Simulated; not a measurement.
# Sn4Nd4Ni4, PBE: a self-consistent calculation at fixed positions

Program: an electronic-structure code (development build), plane waves with its own PAW datasets. The cell is strained, with displaced atoms. It was generated, and needn't be a real material.

## Input

Lengths are in Å, energies in eV and positions fractional. Keys for the starting density, mixing and convergence are left out.

```yaml
crystal:
  lattice:
    - [7.307601, 0.013784, 0.01739]
    - [0.008496, 4.507249, -0.007726]
    - [0.01834, -0.013218, 7.723652]
  atoms:
    - { symbol: Sn, position: [0.303016, 0.27785, 0.370851] }
    - { symbol: Sn, position: [0.216256, 0.810037, 0.928775] }
    - { symbol: Sn, position: [0.777085, 0.201577, 0.075023] }
    - { symbol: Sn, position: [0.70785, 0.750783, 0.558267] }
    - { symbol: Nd, position: [0.963312, 0.231791, 0.697965] }
    - { symbol: Nd, position: [0.471453, 0.757657, 0.226137] }
    - { symbol: Nd, position: [0.504901, 0.192123, 0.844763] }
    - { symbol: Nd, position: [0.997922, 0.758009, 0.304842] }
    - { symbol: Ni, position: [0.169559, 0.34254, 0.077188] }
    - { symbol: Ni, position: [0.295877, 0.761418, 0.597835] }
    - { symbol: Ni, position: [0.703084, 0.214028, 0.415269] }
    - { symbol: Ni, position: [0.758625, 0.795656, 0.865241] }
kpoints:
  mp_grid: { grid: [3, 4, 3], shift: [0.5, 0.0, 0.0] }
magnetization:
  spin_polarized: false
scf:
  occupations: { method: fermi_dirac }
  lower_state_search: "off"
hamiltonian:
  pseudopotentials: { kind: paw }
  xc: pbe
basis:
  ecutwfc: 420
```

## Result

- Free energy: -76776.7479 eV per cell, -6398.0623 eV per atom (its zero depends on the PAW datasets)
- Energy extrapolated to zero smearing: -76775.6368 eV per cell
- Valence electrons: 184
- k-points at the start of the run: 19
- Spin: not polarised

Electrons near each atom are the smooth valence density's integral over a sphere (radii in Å: Sn 1.40, Nd 1.40, Ni 1.38). The spheres may overlap, only waves up to 11 Å⁻¹ are summed, and the values aren't ionic charges.

| Atom | Electrons |
|---|---|
| Sn 1 | 12.52 |
| Sn 2 | 12.56 |
| Sn 3 | 12.55 |
| Sn 4 | 12.65 |
| Nd 5 | 11.57 |
| Nd 6 | 11.75 |
| Nd 7 | 11.76 |
| Nd 8 | 11.61 |
| Ni 9 | 17.73 |
| Ni 10 | 17.39 |
| Ni 11 | 17.70 |
| Ni 12 | 17.79 |

Long-wave Fourier components of the smooth valence density, as its integral over the cell times exp(-iG·r), in electrons:

| h k l | d, Å | Re | Im |
|---|---|---|---|
| 0 0 1 | 7.724 | 0.54 | -0.81 |
| 1 0 0 | 7.308 | -3.41 | 3.55 |
| 1 0 1 | 5.321 | 2.21 | -6.51 |
| 1 0 -1 | 5.296 | 18.5 | -6.27 |
| 0 1 0 | 4.507 | 11.4 | 2.91 |
| 0 1 -1 | 3.899 | 20.7 | -17.6 |
| 0 1 1 | 3.887 | -20.6 | 2.93 |
| 0 0 2 | 3.862 | 13.2 | 10.3 |
| 1 1 0 | 3.843 | 0.89 | 10.5 |
| 1 -1 0 | 3.830 | -11.6 | 19.6 |
| 2 0 0 | 3.654 | -49.7 | -4.53 |
| 1 1 -1 | 3.441 | -25.3 | 4.19 |
| 1 1 1 | 3.440 | -6.72 | 3.14 |
| 1 -1 1 | 3.438 | 11.2 | 8.63 |

This state isn't known to be the ground state.
